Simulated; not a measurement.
# IF2, a composed functional: a self-consistent calculation at fixed positions

Program: an electronic-structure code (development build), plane waves with its own PAW datasets. The system is an isolated atom, molecule or cluster in a periodic box.

## Input

Lengths are in Å, energies in eV and positions fractional. Keys for the starting density, mixing and convergence are left out.

```yaml
crystal:
  lattice:
    - [7.844246, 0.0, 0.0]
    - [0.0, 8.852294, 0.0]
    - [0.0, 0.0, 10.75622]
  atoms:
    - { symbol: I, position: [0.498730492, 0.49985948, 0.500831916] }
    - { symbol: F, position: [0.542136274, 0.405724828, 0.333908715] }
    - { symbol: F, position: [0.457863726, 0.594275172, 0.666091285] }
kpoints:
  mp_grid: { grid: [1, 1, 1], shift: [0.0, 0.0, 0.0] }
magnetization:
  spin_polarized: false
scf:
  occupations: { method: fermi_dirac }
  lower_state_search: "off"
hamiltonian:
  pseudopotentials: { kind: paw }
  xc: { exchange: { pbe: 0.79, rpw86: 0.21 }, correlation: pbe }
total_charge: 1
basis:
  ecutwfc: 420
```

## Result

- Free energy: -9132.4778 eV per cell, -3044.1593 eV per atom (its zero depends on the PAW datasets)
- Energy extrapolated to zero smearing: -9132.3392 eV per cell
- Valence electrons: 30
- k-points at the start of the run: 1
- Spin: not polarised

Electrons near each atom are the smooth valence density's integral over a sphere (radii in Å: I 1.40, F 0.96). The spheres may overlap, only waves up to 11 Å⁻¹ are summed, and the values aren't ionic charges.

| Atom | Electrons |
|---|---|
| I 1 | 14.77 |
| F 2 | 6.52 |
| F 3 | 6.53 |

Long-wave Fourier components of the smooth valence density, as its integral over the cell times exp(-iG·r), in electrons:

| h k l | d, Å | Re | Im |
|---|---|---|---|
| 0 0 1 | 10.756 | -22.2 | 0.08 |
| 0 1 0 | 8.852 | -26.3 | -0.02 |
| 1 0 0 | 7.844 | -27.7 | -0.12 |
| 0 1 1 | 6.835 | 13.5 | -0.06 |
| 0 1 -1 | 6.835 | 26.4 | 0.09 |
| 1 0 1 | 6.338 | 23.5 | 0.04 |
| 1 0 -1 | 6.338 | 17.5 | 0.18 |
| 1 1 0 | 5.871 | 26.2 | 0.12 |
| 1 -1 0 | 5.871 | 22.4 | 0.10 |
| 0 0 2 | 5.378 | 7.11 | -0.14 |
| 1 1 1 | 5.153 | -15.9 | -0.05 |
| 1 1 -1 | 5.153 | -23.0 | -0.19 |
| 1 -1 1 | 5.153 | -25.9 | -0.03 |
| 1 -1 -1 | 5.153 | -9.16 | -0.16 |

This state isn't known to be the ground state.
